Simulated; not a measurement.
# Rh2HoIn, PBE: a self-consistent calculation at fixed positions

Program: an electronic-structure code (development build), plane waves with its own PAW datasets. The cell is a known structure type with other elements put in, then strained and with its atoms displaced. It was generated, and needn't be a real material.

## Input

Lengths are in Å, energies in eV and positions fractional. Keys for the starting density, mixing and convergence are left out.

```yaml
crystal:
  lattice:
    - [0.008967, 3.282059, 3.341652]
    - [3.317426, 0.019516, 3.331104]
    - [3.363854, 3.317939, -0.026913]
  atoms:
    - { symbol: Rh, position: [0.232188, 0.255643, 0.239147] }
    - { symbol: Rh, position: [0.784437, 0.725046, 0.760955] }
    - { symbol: Ho, position: [0.483418, 0.51866, 0.493803] }
    - { symbol: In, position: [0.986156, 0.975964, 0.067676] }
kpoints:
  mp_grid: { grid: [5, 5, 5], shift: [0.0, 0.0, 0.0] }
magnetization:
  spin_polarized: false
scf:
  occupations: { method: fermi_dirac }
  lower_state_search: "off"
hamiltonian:
  pseudopotentials: { kind: paw }
  xc: pbe
basis:
  ecutwfc: 420
```

## Result

- Free energy: -29722.5796 eV per cell, -7430.6449 eV per atom (its zero depends on the PAW datasets)
- Energy extrapolated to zero smearing: -29722.2188 eV per cell
- Valence electrons: 68
- k-points at the start of the run: 63
- Spin: not polarised

Electrons near each atom are the smooth valence density's integral over a sphere (radii in Å: Rh 1.40, Ho 1.40, In 1.40). The spheres may overlap, only waves up to 11 Å⁻¹ are summed, and the values aren't ionic charges.

| Atom | Electrons |
|---|---|
| Rh 1 | 16.23 |
| Rh 2 | 16.23 |
| Ho 3 | 19.17 |
| In 4 | 11.64 |

Long-wave Fourier components of the smooth valence density, as its integral over the cell times exp(-iG·r), in electrons:

| h k l | d, Å | Re | Im |
|---|---|---|---|
| 0 0 1 | 3.882 | -5.68 | -4.39 |
| 1 1 1 | 3.840 | -10.2 | -2.13 |
| 1 0 0 | 3.826 | -2.37 | -1.07 |
| 0 1 0 | 3.810 | -9.02 | 3.05 |
| 1 1 0 | 3.350 | -0.73 | 1.57 |
| 0 1 1 | 3.336 | -0.84 | -4.81 |
| 1 0 1 | 3.290 | -0.48 | 0.52 |
| 1 0 -1 | 2.377 | 33.2 | 2.75 |
| 1 1 2 | 2.362 | 32.4 | -2.51 |
| 0 1 -1 | 2.353 | 32.4 | 2.45 |
| 1 2 1 | 2.350 | 33.6 | -0.08 |
| 2 1 1 | 2.341 | 32.6 | 0.15 |
| 1 -1 0 | 2.323 | 32.3 | 0.25 |
| 1 1 -1 | 2.028 | -5.69 | 3.48 |

This state isn't known to be the ground state.
